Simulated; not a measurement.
# Ge3Os6N2, r2SCAN: a self-consistent calculation at fixed positions

Program: an electronic-structure code (development build), plane waves with its own PAW datasets. The cell is a known structure type with other elements put in, at an estimated volume. It was generated, and needn't be a real material.

## Input

Lengths are in Å, energies in eV and positions fractional. Keys for the starting density, mixing and convergence are left out.

```yaml
crystal:
  lattice:
    - [1.716416, 2.97292, 0.0]
    - [-1.716416, 2.97292, 0.0]
    - [0.0, -1.981943, 14.102653]
  atoms:
    - { symbol: Ge, position: [0.0, 0.0, 0.0] }
    - { symbol: Os, position: [0.8079, 0.8079, 0.4237] }
    - { symbol: Os, position: [0.1921, 0.1921, 0.5763] }
    - { symbol: Os, position: [0.6909, 0.6909, 0.0727] }
    - { symbol: Os, position: [0.3091, 0.3091, 0.9273] }
    - { symbol: Ge, position: [0.1346, 0.1346, 0.4038] }
    - { symbol: Ge, position: [0.8654, 0.8654, 0.5962] }
    - { symbol: Os, position: [0.0843, 0.0843, 0.2529] }
    - { symbol: Os, position: [0.9157, 0.9157, 0.7471] }
    - { symbol: "N", position: [0.7402, 0.7402, 0.2206] }
    - { symbol: "N", position: [0.2598, 0.2598, 0.7794] }
kpoints:
  mp_grid: { grid: [6, 6, 2], shift: [0.0, 0.0, 0.0] }
magnetization:
  spin_polarized: false
scf:
  occupations: { method: fermi_dirac }
  lower_state_search: "off"
hamiltonian:
  pseudopotentials: { kind: paw }
  xc: r2scan
basis:
  ecutwfc: 500
```

## Result

- Free energy: -82038.1877 eV per cell, -7458.0171 eV per atom (its zero depends on the PAW datasets)
- Energy extrapolated to zero smearing: -82038.0539 eV per cell
- Valence electrons: 148
- k-points at the start of the run: 26
- Spin: not polarised

Electrons near each atom are the smooth valence density's integral over a sphere (radii in Å: Ge 1.40, Os 1.40, N 1.02). The spheres may overlap, only waves up to 11 Å⁻¹ are summed, and the values aren't ionic charges.

| Atom | Electrons |
|---|---|
| Ge 1 | 15.24 |
| Os 2 | 16.41 |
| Os 3 | 16.41 |
| Os 4 | 15.41 |
| Os 5 | 15.41 |
| Ge 6 | 16.41 |
| Ge 7 | 16.41 |
| Os 8 | 15.29 |
| Os 9 | 15.29 |
| N 10 | 5.03 |
| N 11 | 5.03 |

Long-wave Fourier components of the smooth valence density, as its integral over the cell times exp(-iG·r), in electrons:

| h k l | d, Å | Re | Im |
|---|---|---|---|
| 0 0 1 | 14.103 | -7.33 | 0.00 |
| 0 0 2 | 7.051 | 19.0 | 0.00 |
| 0 0 3 | 4.701 | 16.2 | 0.00 |
| 0 0 4 | 3.526 | 8.49 | 0.00 |
| 0 1 0 | 2.966 | 37.6 | 0.00 |
| 1 0 0 | 2.966 | 37.6 | 0.00 |
| 1 1 -1 | 2.966 | 37.6 | 0.00 |
| 0 1 -1 | 2.944 | -17.1 | 0.00 |
| 1 0 -1 | 2.944 | -17.1 | 0.00 |
| 1 1 0 | 2.944 | -17.1 | 0.00 |
| 0 1 1 | 2.862 | -8.39 | 0.00 |
| 1 0 1 | 2.862 | -8.39 | 0.00 |
| 1 1 -2 | 2.862 | -8.39 | 0.00 |
| 0 0 5 | 2.821 | 33.1 | 0.00 |

This state isn't known to be the ground state.
